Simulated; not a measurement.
# OCH4, r2SCAN: a self-consistent calculation at fixed positions

Program: an electronic-structure code (development build), plane waves with its own PAW datasets. The system is an isolated atom, molecule or cluster in a periodic box.

## Input

Lengths are in Å, energies in eV and positions fractional. Keys for the starting density, mixing and convergence are left out.

```yaml
crystal:
  lattice:
    - [11.278961, 0.0, 0.0]
    - [0.0, 10.948707, 0.0]
    - [0.0, 0.0, 10.86821]
  atoms:
    - { symbol: O, position: [0.419813513, 0.483328042, 0.48435652] }
    - { symbol: C, position: [0.537282368, 0.524541531, 0.498279705] }
    - { symbol: H, position: [0.406114038, 0.418363979, 0.547714037] }
    - { symbol: H, position: [0.542658834, 0.577861462, 0.578537361] }
    - { symbol: H, position: [0.556049537, 0.581636021, 0.421462639] }
    - { symbol: H, position: [0.593885962, 0.449154744, 0.501732488] }
kpoints:
  mp_grid: { grid: [1, 1, 1], shift: [0.0, 0.0, 0.0] }
magnetization:
  spin_polarized: false
scf:
  occupations: { method: fixed }
  lower_state_search: "off"
hamiltonian:
  pseudopotentials: { kind: paw }
  xc: r2scan
basis:
  ecutwfc: 500
```

## Result

- Free energy: -883.7120 eV per cell, -147.2853 eV per atom (its zero depends on the PAW datasets)
- Valence electrons: 14
- k-points at the start of the run: 1
- Spin: not polarised

Electrons near each atom are the smooth valence density's integral over a sphere (radii in Å: O 0.95, C 1.06, H 0.66). The spheres may overlap, only waves up to 11 Å⁻¹ are summed, and the values aren't ionic charges.

| Atom | Electrons |
|---|---|
| O 1 | 5.97 |
| C 2 | 4.92 |
| H 3 | 0.98 |
| H 4 | 0.95 |
| H 5 | 0.92 |
| H 6 | 0.95 |

Long-wave Fourier components of the smooth valence density, as its integral over the cell times exp(-iG·r), in electrons:

| h k l | d, Å | Re | Im |
|---|---|---|---|
| 1 0 0 | 11.279 | -12.3 | -1.45 |
| 0 1 0 | 10.949 | -13.1 | 0.19 |
| 0 0 1 | 10.868 | -13.3 | -0.45 |
| 1 1 0 | 7.856 | 10.8 | 1.16 |
| 1 -1 0 | 7.856 | 12.2 | 1.75 |
| 1 0 1 | 7.826 | 11.5 | 1.83 |
| 1 0 -1 | 7.826 | 11.8 | 1.07 |
| 0 1 1 | 7.713 | 12.5 | 0.34 |
| 0 1 -1 | 7.713 | 12.4 | -0.55 |
| 1 1 1 | 6.367 | -10.1 | -1.61 |
| 1 1 -1 | 6.367 | -10.4 | -0.88 |
| 1 -1 1 | 6.367 | -11.4 | -2.05 |
| 1 -1 -1 | 6.367 | -11.8 | -1.27 |
| 2 0 0 | 5.639 | 7.98 | 2.15 |

This state isn't known to be the ground state.
